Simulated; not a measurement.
# Ba4Ge2Ga2N2, Hartree-Fock: a self-consistent calculation at fixed positions

Program: an electronic-structure code (development build), plane waves with its own PAW datasets. The cell is strained, with displaced atoms. It was generated, and needn't be a real material.

## Input

Lengths are in Å, energies in eV and positions fractional. Keys for the starting density, mixing and convergence are left out.

```yaml
crystal:
  lattice:
    - [7.132901, -0.11872, 0.029529]
    - [-0.068949, 3.99891, -0.037806]
    - [-2.928203, -0.029811, 8.726215]
  atoms:
    - { symbol: Ba, position: [0.796712, 0.2838, 0.032432] }
    - { symbol: Ba, position: [0.23195, 0.746578, 0.969404] }
    - { symbol: Ba, position: [0.829003, 0.287811, 0.62497] }
    - { symbol: Ba, position: [0.1527, 0.748754, 0.376402] }
    - { symbol: Ge, position: [0.329514, 0.25807, 0.707098] }
    - { symbol: Ge, position: [0.656715, 0.744151, 0.316573] }
    - { symbol: Ga, position: [0.449071, 0.209025, 0.227301] }
    - { symbol: Ga, position: [0.561449, 0.765757, 0.769955] }
    - { symbol: "N", position: [0.186136, 0.246086, 0.170401] }
    - { symbol: "N", position: [0.814329, 0.729919, 0.821785] }
kpoints:
  mp_grid: { grid: [2, 3, 1], shift: [0, 0, 0] }
magnetization:
  spin_polarized: false
scf:
  occupations: { method: methfessel_paxton, width: 0.1432 }
hamiltonian:
  pseudopotentials: { kind: paw }
  xc: hf
basis:
  ecutwfc: 420
```

## Result

The hybrid ran on the mesh above. Its free energy and density were then corrected to a 3×5×2 mesh, by adding the change that a PBE run showed between the two meshes.

- Free energy: -40288.3638 eV per cell, -4028.8364 eV per atom (its zero depends on the PAW datasets)
- Valence electrons: 104
- k-points at the start of the run: 4
- Spin: not polarised

Electrons near each atom are the smooth valence density's integral over a sphere (radii in Å: Ba 1.40, Ge 1.40, Ga 1.40, N 1.02). The spheres may overlap, only waves up to 11 Å⁻¹ are summed, and the values aren't ionic charges.

| Atom | Electrons |
|---|---|
| Ba 1 | 7.41 |
| Ba 2 | 7.37 |
| Ba 3 | 7.36 |
| Ba 4 | 7.32 |
| Ge 5 | 13.05 |
| Ge 6 | 13.10 |
| Ga 7 | 12.60 |
| Ga 8 | 12.74 |
| N 9 | 4.99 |
| N 10 | 5.07 |

Long-wave Fourier components of the smooth valence density, as its integral over the cell times exp(-iG·r), in electrons:

| h k l | d, Å | Re | Im |
|---|---|---|---|
| 0 0 1 | 8.737 | 3.39 | 0.80 |
| 1 0 0 | 6.768 | -20.8 | 0.30 |
| 1 0 -1 | 6.416 | 2.08 | -2.20 |
| 1 0 1 | 4.684 | 0.63 | -1.74 |
| 0 0 2 | 4.369 | -33.3 | 1.95 |
| 1 0 -2 | 4.346 | 35.9 | 2.46 |
| 0 1 0 | 3.997 | -0.19 | 0.52 |
| 0 1 -1 | 3.660 | 1.87 | 0.98 |
| 0 1 1 | 3.610 | -1.25 | -4.64 |
| 2 0 -1 | 3.554 | 13.0 | 6.53 |
| 1 -1 0 | 3.500 | 12.9 | -1.39 |
| 1 -1 -1 | 3.427 | 3.00 | -3.00 |
| 1 1 0 | 3.386 | -20.2 | -3.44 |
| 2 0 0 | 3.384 | -11.9 | -0.82 |

This state isn't known to be the ground state.
